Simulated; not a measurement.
# N2HRb, PBE: a self-consistent calculation at fixed positions

Program: an electronic-structure code (development build), plane waves with its own PAW datasets. The cell is a known structure type with other elements put in, at an estimated volume. It was generated, and needn't be a real material.

## Input

Lengths are in Å, energies in eV and positions fractional. Keys for the starting density, mixing and convergence are left out.

```yaml
crystal:
  lattice:
    - [1.719009, 2.977411, 0.0]
    - [-1.719009, 2.977411, 0.0]
    - [-1.719009, 0.992467, 5.682252]
  atoms:
    - { symbol: "N", position: [0.2361, 0.5278, 0.7083] }
    - { symbol: "N", position: [0.7639, 0.4722, 0.2917] }
    - { symbol: H, position: [0.5, 0.0, 0.5] }
    - { symbol: Rb, position: [0.0, 0.0, 0.0] }
kpoints:
  mp_grid: { grid: [6, 6, 3], shift: [0.0, 0.5, 0.0] }
magnetization:
  spin_polarized: false
scf:
  occupations: { method: fermi_dirac }
  lower_state_search: "off"
hamiltonian:
  pseudopotentials: { kind: paw }
  xc: pbe
basis:
  ecutwfc: 420
```

## Result

- Free energy: -4039.7509 eV per cell, -1009.9377 eV per atom (its zero depends on the PAW datasets)
- Energy extrapolated to zero smearing: -4039.6553 eV per cell
- Valence electrons: 20
- k-points at the start of the run: 33
- Spin: not polarised

Electrons near each atom are the smooth valence density's integral over a sphere (radii in Å: N 1.02, H 0.66, Rb 1.40). The spheres may overlap, only waves up to 11 Å⁻¹ are summed, and the values aren't ionic charges.

| Atom | Electrons |
|---|---|
| N 1 | 4.23 |
| N 2 | 4.23 |
| H 3 | 0.34 |
| Rb 4 | 7.62 |

Long-wave Fourier components of the smooth valence density, as its integral over the cell times exp(-iG·r), in electrons:

| h k l | d, Å | Re | Im |
|---|---|---|---|
| 0 0 1 | 5.682 | 3.76 | 0.00 |
| 0 1 1 | 2.933 | 4.11 | 0.00 |
| 1 0 0 | 2.933 | 4.11 | 0.00 |
| 1 1 0 | 2.933 | 4.11 | 0.00 |
| 0 0 2 | 2.841 | -1.12 | 0.00 |
| 0 1 0 | 2.811 | -1.77 | 0.00 |
| 1 0 -1 | 2.811 | -1.77 | 0.00 |
| 1 1 1 | 2.811 | -1.77 | 0.00 |
| 0 1 2 | 2.441 | 8.27 | 0.00 |
| 1 0 1 | 2.441 | 8.26 | 0.00 |
| 1 1 -1 | 2.441 | 8.26 | 0.00 |
| 0 1 -1 | 2.243 | 4.06 | 0.00 |
| 1 0 -2 | 2.243 | 4.06 | 0.00 |
| 1 1 2 | 2.243 | 4.06 | 0.00 |

This state isn't known to be the ground state.
